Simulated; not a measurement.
# Be8Fe4, a composed functional: a self-consistent calculation at fixed positions

Program: an electronic-structure code (development build), plane waves with its own PAW datasets. The cell is a crystal's, with a point defect. It was generated, and needn't be a real material.

## Input

Lengths are in Å, energies in eV and positions fractional. Keys for the starting density, mixing and convergence are left out.

```yaml
crystal:
  lattice:
    - [4.277122, -0.129922, 0.00829]
    - [-2.251077, 3.766134, -0.00389]
    - [0.013488, 0.000478, 6.810149]
  atoms:
    - { symbol: Be, position: [0.791932, 0.635538, 0.264779] }
    - { symbol: Be, position: [0.137535, 0.839512, 0.750881] }
    - { symbol: Be, position: [0.354296, 0.15008, 0.244448] }
    - { symbol: Be, position: [0.209327, 0.374017, 0.743317] }
    - { symbol: Fe, position: [0.831112, 0.196814, 0.249172] }
    - { symbol: Be, position: [0.623003, 0.772223, 0.740695] }
    - { symbol: Be, position: [0.01702, 0.01622, 0.981086] }
    - { symbol: Be, position: [0.031453, 0.000746, 0.487643] }
    - { symbol: Be, position: [0.335028, 0.683372, 0.088561] }
    - { symbol: Fe, position: [0.605805, 0.298752, 0.57019] }
    - { symbol: Fe, position: [0.344086, 0.636008, 0.413702] }
    - { symbol: Fe, position: [0.685085, 0.342132, 0.925477] }
kpoints:
  mp_grid: { grid: [5, 5, 3], shift: [0.5, 0.5, 0.0] }
magnetization:
  spin_polarized: false
scf:
  occupations: { method: fermi_dirac }
  lower_state_search: "off"
hamiltonian:
  pseudopotentials: { kind: paw }
  xc: { exchange: { slater: 0.53, b88: 0.47 }, correlation: pbesol }
basis:
  ecutwfc: 420
```

## Result

- Free energy: -18480.9529 eV per cell, -1540.0794 eV per atom (its zero depends on the PAW datasets)
- Energy extrapolated to zero smearing: -18480.7578 eV per cell
- Valence electrons: 80
- k-points at the start of the run: 38
- Spin: not polarised

Electrons near each atom are the smooth valence density's integral over a sphere (radii in Å: Be 1.31, Fe 1.40). The spheres may overlap, only waves up to 11 Å⁻¹ are summed, and the values aren't ionic charges.

| Atom | Electrons |
|---|---|
| Be 1 | 2.77 |
| Be 2 | 2.54 |
| Be 3 | 2.91 |
| Be 4 | 2.59 |
| Fe 5 | 16.56 |
| Be 6 | 2.52 |
| Be 7 | 2.33 |
| Be 8 | 2.59 |
| Be 9 | 2.07 |
| Fe 10 | 16.08 |
| Fe 11 | 16.14 |
| Fe 12 | 15.92 |

Long-wave Fourier components of the smooth valence density, as its integral over the cell times exp(-iG·r), in electrons:

| h k l | d, Å | Re | Im |
|---|---|---|---|
| 0 0 1 | 6.810 | -11.8 | -8.68 |
| 1 -1 0 | 3.800 | -20.4 | -1.32 |
| 0 1 0 | 3.696 | -13.6 | -23.5 |
| 1 0 0 | 3.605 | -14.6 | 18.0 |
| 0 0 2 | 3.405 | 6.18 | 10.7 |
| 1 -1 1 | 3.323 | 22.9 | -2.93 |
| 1 -1 -1 | 3.313 | -22.8 | -13.2 |
| 0 1 1 | 3.249 | 6.13 | -10.2 |
| 0 1 -1 | 3.248 | 1.84 | -1.86 |
| 1 0 1 | 3.190 | 7.55 | 3.25 |
| 1 0 -1 | 3.181 | 11.8 | 18.9 |
| 1 -1 2 | 2.540 | -8.86 | -17.5 |
| 1 -1 -2 | 2.532 | 8.74 | -10.0 |
| 0 1 2 | 2.505 | -18.3 | -6.14 |

This state isn't known to be the ground state.
